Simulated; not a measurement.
# Yb2Se6Sn2, a composed functional: a self-consistent calculation at fixed positions

Program: an electronic-structure code (development build), plane waves with its own PAW datasets. The cell is a crystal's, with a point defect. It was generated, and needn't be a real material.

## Input

Lengths are in Å, energies in eV and positions fractional. Keys for the starting density, mixing and convergence are left out.

```yaml
crystal:
  lattice:
    - [3.967374, -0.006632, -0.004325]
    - [1.994455, -6.503038, 0.037547]
    - [0.010626, 0.060088, -9.750224]
  atoms:
    - { symbol: Yb, position: [0.029421, 0.008959, 0.009575] }
    - { symbol: Yb, position: [0.026728, 0.995435, 0.50025] }
    - { symbol: Se, position: [0.691573, 0.498533, 0.774248] }
    - { symbol: Sn, position: [0.271617, 0.485589, 0.254455] }
    - { symbol: Sn, position: [0.069913, 0.817287, 0.748843] }
    - { symbol: Se, position: [0.880027, 0.173194, 0.234159] }
    - { symbol: Se, position: [0.324834, 0.269558, 0.901299] }
    - { symbol: Se, position: [0.660852, 0.7566, 0.441807] }
    - { symbol: Se, position: [0.693693, 0.698528, 0.049334] }
    - { symbol: Se, position: [0.355945, 0.267445, 0.547992] }
kpoints:
  mp_grid: { grid: [5, 3, 2], shift: [0.0, 0.5, 0.0] }
magnetization:
  spin_polarized: false
scf:
  occupations: { method: fermi_dirac, width: 0.1069 }
  lower_state_search: standard
hamiltonian:
  pseudopotentials: { kind: paw }
  xc: { exchange: r2scan, correlation: pbesol }
basis:
  ecutwfc: 500
```

## Result

- Free energy: -72639.2069 eV per cell, -7263.9207 eV per atom (its zero depends on the PAW datasets)
- Energy extrapolated to zero smearing: -72639.0068 eV per cell
- Valence electrons: 172
- k-points at the start of the run: 16
- Spin: not polarised

Electrons near each atom are the smooth valence density's integral over a sphere (radii in Å: Yb 1.40, Se 1.40, Sn 1.40). The spheres may overlap, only waves up to 11 Å⁻¹ are summed, and the values aren't ionic charges.

| Atom | Electrons |
|---|---|
| Yb 1 | 22.24 |
| Yb 2 | 22.30 |
| Se 3 | 14.75 |
| Sn 4 | 11.95 |
| Sn 5 | 12.18 |
| Se 6 | 15.25 |
| Se 7 | 15.04 |
| Se 8 | 15.16 |
| Se 9 | 14.98 |
| Se 10 | 15.04 |

Long-wave Fourier components of the smooth valence density, as its integral over the cell times exp(-iG·r), in electrons:

| h k l | d, Å | Re | Im |
|---|---|---|---|
| 0 0 1 | 9.750 | 1.40 | 1.85 |
| 0 1 0 | 6.499 | 21.1 | -4.36 |
| 0 1 -1 | 5.439 | -3.55 | 4.26 |
| 0 1 1 | 5.378 | -8.35 | -7.28 |
| 0 0 2 | 4.875 | 29.2 | 5.64 |
| 0 1 -2 | 3.923 | 43.5 | 13.0 |
| 0 1 2 | 3.877 | 45.4 | 1.48 |
| 1 1 0 | 3.798 | 20.4 | -4.97 |
| 1 0 0 | 3.791 | 24.2 | 1.32 |
| 1 1 -1 | 3.541 | 3.22 | -5.13 |
| 1 0 1 | 3.540 | 12.9 | -2.26 |
| 1 1 1 | 3.537 | 1.41 | -11.5 |
| 1 0 -1 | 3.526 | -3.22 | 10.2 |
| 0 0 3 | 3.250 | -16.6 | -1.69 |

This state isn't known to be the ground state.
